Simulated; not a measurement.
# ZnBr2, r2SCAN: a self-consistent calculation at fixed positions

Program: an electronic-structure code (development build), plane waves with its own PAW datasets. The cell is strained, with displaced atoms. It was generated, and needn't be a real material.

## Input

Lengths are in Å, energies in eV and positions fractional. Keys for the starting density, mixing and convergence are left out.

```yaml
crystal:
  lattice:
    - [3.937804, 0.022359, -0.026295]
    - [-1.949538, 3.42566, 0.042208]
    - [-0.054789, -2.237779, 6.357638]
  atoms:
    - { symbol: Zn, position: [0.018987, 0.034471, 0.002657] }
    - { symbol: Br, position: [0.224807, 0.442856, 0.700871] }
    - { symbol: Br, position: [0.724546, 0.477454, 0.21006] }
kpoints:
  mp_grid: { grid: [5, 6, 3], shift: [0.5, 0.5, 0.0] }
magnetization:
  spin_polarized: false
scf:
  occupations: { method: fermi_dirac, width: 0.096 }
  lower_state_search: "off"
hamiltonian:
  pseudopotentials: { kind: paw }
  xc: r2scan
basis:
  ecutwfc: 500
```

## Result

- Free energy: -8913.7620 eV per cell, -2971.2540 eV per atom (its zero depends on the PAW datasets)
- Energy extrapolated to zero smearing: -8913.7620 eV per cell
- Valence electrons: 26
- k-points at the start of the run: 45
- Spin: not polarised

Electrons near each atom are the smooth valence density's integral over a sphere (radii in Å: Zn 1.40, Br 1.40). The spheres may overlap, only waves up to 11 Å⁻¹ are summed, and the values aren't ionic charges.

| Atom | Electrons |
|---|---|
| Zn 1 | 10.76 |
| Br 2 | 6.00 |
| Br 3 | 6.09 |

Long-wave Fourier components of the smooth valence density, as its integral over the cell times exp(-iG·r), in electrons:

| h k l | d, Å | Re | Im |
|---|---|---|---|
| 0 0 1 | 6.376 | 10.4 | -0.12 |
| 1 0 0 | 3.378 | 8.73 | -1.07 |
| 0 1 -1 | 3.372 | 8.06 | -1.72 |
| 1 -1 0 | 3.359 | 9.50 | 0.80 |
| 0 1 0 | 3.252 | 2.15 | -3.53 |
| 1 0 -1 | 3.235 | 2.15 | -0.11 |
| 0 0 2 | 3.188 | 3.25 | -3.68 |
| 1 -1 1 | 3.183 | 2.38 | -0.49 |
| 1 -1 -1 | 2.797 | 12.6 | -0.82 |
| 1 0 1 | 2.785 | 12.4 | 0.95 |
| 0 1 -2 | 2.768 | 12.5 | -2.91 |
| 0 1 1 | 2.578 | 7.87 | -1.56 |
| 1 0 -2 | 2.559 | 7.75 | -0.71 |
| 1 -1 2 | 2.516 | 7.29 | 0.35 |

This state isn't known to be the ground state.
